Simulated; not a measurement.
# TmO6Sr2Pb, r2SCAN: a self-consistent calculation at fixed positions

Program: an electronic-structure code (development build), plane waves with its own PAW datasets. The cell is a known structure type with other elements put in, then strained and with its atoms displaced. It was generated, and needn't be a real material.

## Input

Lengths are in Å, energies in eV and positions fractional. Keys for the starting density, mixing and convergence are left out.

```yaml
crystal:
  lattice:
    - [-0.070555, 4.32416, 4.225447]
    - [4.179411, 0.003345, 4.151548]
    - [4.187041, 4.257891, -0.004285]
  atoms:
    - { symbol: Tm, position: [0.504945, 0.504852, 0.491544] }
    - { symbol: O, position: [0.75333, 0.259006, 0.246075] }
    - { symbol: O, position: [0.257866, 0.754294, 0.244287] }
    - { symbol: O, position: [0.248196, 0.755745, 0.75382] }
    - { symbol: O, position: [0.750116, 0.257721, 0.7395] }
    - { symbol: O, position: [0.252861, 0.241635, 0.751477] }
    - { symbol: O, position: [0.755201, 0.747393, 0.251029] }
    - { symbol: Sr, position: [0.255003, 0.261762, 0.240401] }
    - { symbol: Sr, position: [0.760509, 0.746037, 0.744793] }
    - { symbol: Pb, position: [0.006155, 0.005149, 0.992577] }
kpoints:
  mp_grid: { grid: [4, 4, 4], shift: [0.5, 0.5, 0.0] }
magnetization:
  spin_polarized: false
scf:
  occupations: { method: fermi_dirac }
  lower_state_search: standard
hamiltonian:
  pseudopotentials: { kind: paw }
  xc: r2scan
basis:
  ecutwfc: 500
```

## Result

- Free energy: -35372.0060 eV per cell, -3537.2006 eV per atom (its zero depends on the PAW datasets)
- Energy extrapolated to zero smearing: -35371.8713 eV per cell
- Valence electrons: 93
- k-points at the start of the run: 32
- Spin: not polarised

Electrons near each atom are the smooth valence density's integral over a sphere (radii in Å: Tm 1.40, O 0.95, Sr 1.40, Pb 1.40). The spheres may overlap, only waves up to 11 Å⁻¹ are summed, and the values aren't ionic charges.

| Atom | Electrons |
|---|---|
| Tm 1 | 21.40 |
| O 2 | 5.69 |
| O 3 | 5.68 |
| O 4 | 5.69 |
| O 5 | 5.67 |
| O 6 | 5.71 |
| O 7 | 5.69 |
| Sr 8 | 7.92 |
| Sr 9 | 7.92 |
| Pb 10 | 12.42 |

Long-wave Fourier components of the smooth valence density, as its integral over the cell times exp(-iG·r), in electrons:

| h k l | d, Å | Re | Im |
|---|---|---|---|
| 1 0 0 | 4.968 | -8.54 | 0.18 |
| 0 0 1 | 4.867 | -8.43 | -0.53 |
| 1 1 1 | 4.859 | -8.58 | -0.09 |
| 0 1 0 | 4.853 | -9.48 | 0.28 |
| 1 0 1 | 4.289 | 26.1 | -0.17 |
| 0 1 1 | 4.218 | 26.0 | 1.19 |
| 1 1 0 | 4.190 | 25.9 | -2.19 |
| 1 -1 0 | 3.029 | 23.3 | -1.32 |
| 2 1 1 | 3.022 | 23.2 | -1.73 |
| 1 0 -1 | 3.000 | 23.0 | -3.30 |
| 1 1 2 | 2.985 | 23.0 | 1.09 |
| 0 1 -1 | 2.973 | 22.8 | -2.53 |
| 1 2 1 | 2.945 | 22.7 | -1.37 |
| 2 0 1 | 2.603 | -7.58 | -0.05 |

This state isn't known to be the ground state.
